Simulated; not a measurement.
# Bi2Ag4, r2SCAN: a self-consistent calculation at fixed positions

Program: an electronic-structure code (development build), plane waves with its own PAW datasets. The cell is a known structure type with other elements put in, then strained and with its atoms displaced. It was generated, and needn't be a real material.

## Input

Lengths are in Å, energies in eV and positions fractional. Keys for the starting density, mixing and convergence are left out.

```yaml
crystal:
  lattice:
    - [0.068774, 4.228572, 3.859779]
    - [4.175374, 0.002413, 3.92614]
    - [4.234002, 4.353562, -0.056215]
  atoms:
    - { symbol: Bi, position: [0.974466, 0.008172, 0.009723] }
    - { symbol: Bi, position: [0.261811, 0.230793, 0.254479] }
    - { symbol: Ag, position: [0.634496, 0.624926, 0.6046] }
    - { symbol: Ag, position: [0.164306, 0.586847, 0.645481] }
    - { symbol: Ag, position: [0.659492, 0.602831, 0.108928] }
    - { symbol: Ag, position: [0.611399, 0.130921, 0.65341] }
kpoints:
  mp_grid: { grid: [4, 4, 4], shift: [0.5, 0.5, 0.5] }
magnetization:
  spin_polarized: false
scf:
  occupations: { method: fermi_dirac, width: 0.0156 }
  lower_state_search: "off"
hamiltonian:
  pseudopotentials: { kind: paw }
  xc: r2scan
basis:
  ecutwfc: 500
```

## Result

- Free energy: -55236.8353 eV per cell, -9206.1392 eV per atom (its zero depends on the PAW datasets)
- Energy extrapolated to zero smearing: -55236.8347 eV per cell
- Valence electrons: 106
- k-points at the start of the run: 32
- Spin: not polarised

Electrons near each atom are the smooth valence density's integral over a sphere (radii in Å: Bi 1.40, Ag 1.40). The spheres may overlap, only waves up to 11 Å⁻¹ are summed, and the values aren't ionic charges.

| Atom | Electrons |
|---|---|
| Bi 1 | 12.70 |
| Bi 2 | 12.69 |
| Ag 3 | 18.03 |
| Ag 4 | 18.06 |
| Ag 5 | 18.00 |
| Ag 6 | 18.03 |

Long-wave Fourier components of the smooth valence density, as its integral over the cell times exp(-iG·r), in electrons:

| h k l | d, Å | Re | Im |
|---|---|---|---|
| 0 0 1 | 4.844 | -8.23 | 13.6 |
| 0 1 0 | 4.761 | -14.3 | 5.75 |
| 1 1 1 | 4.756 | -14.9 | -7.09 |
| 1 0 0 | 4.658 | -12.9 | 12.5 |
| 1 0 1 | 4.287 | 7.06 | 1.05 |
| 0 1 1 | 4.169 | 3.26 | -2.71 |
| 1 1 0 | 3.920 | -2.66 | 0.68 |
| 1 1 2 | 3.035 | 15.2 | -11.5 |
| 1 -1 0 | 2.945 | 15.9 | -0.68 |
| 0 1 -1 | 2.937 | 14.4 | 1.90 |
| 1 2 1 | 2.860 | 14.8 | 5.44 |
| 1 0 -1 | 2.851 | 14.7 | 7.44 |
| 2 1 1 | 2.851 | 15.4 | 2.66 |
| 1 0 2 | 2.600 | 20.7 | 26.4 |

This state isn't known to be the ground state.
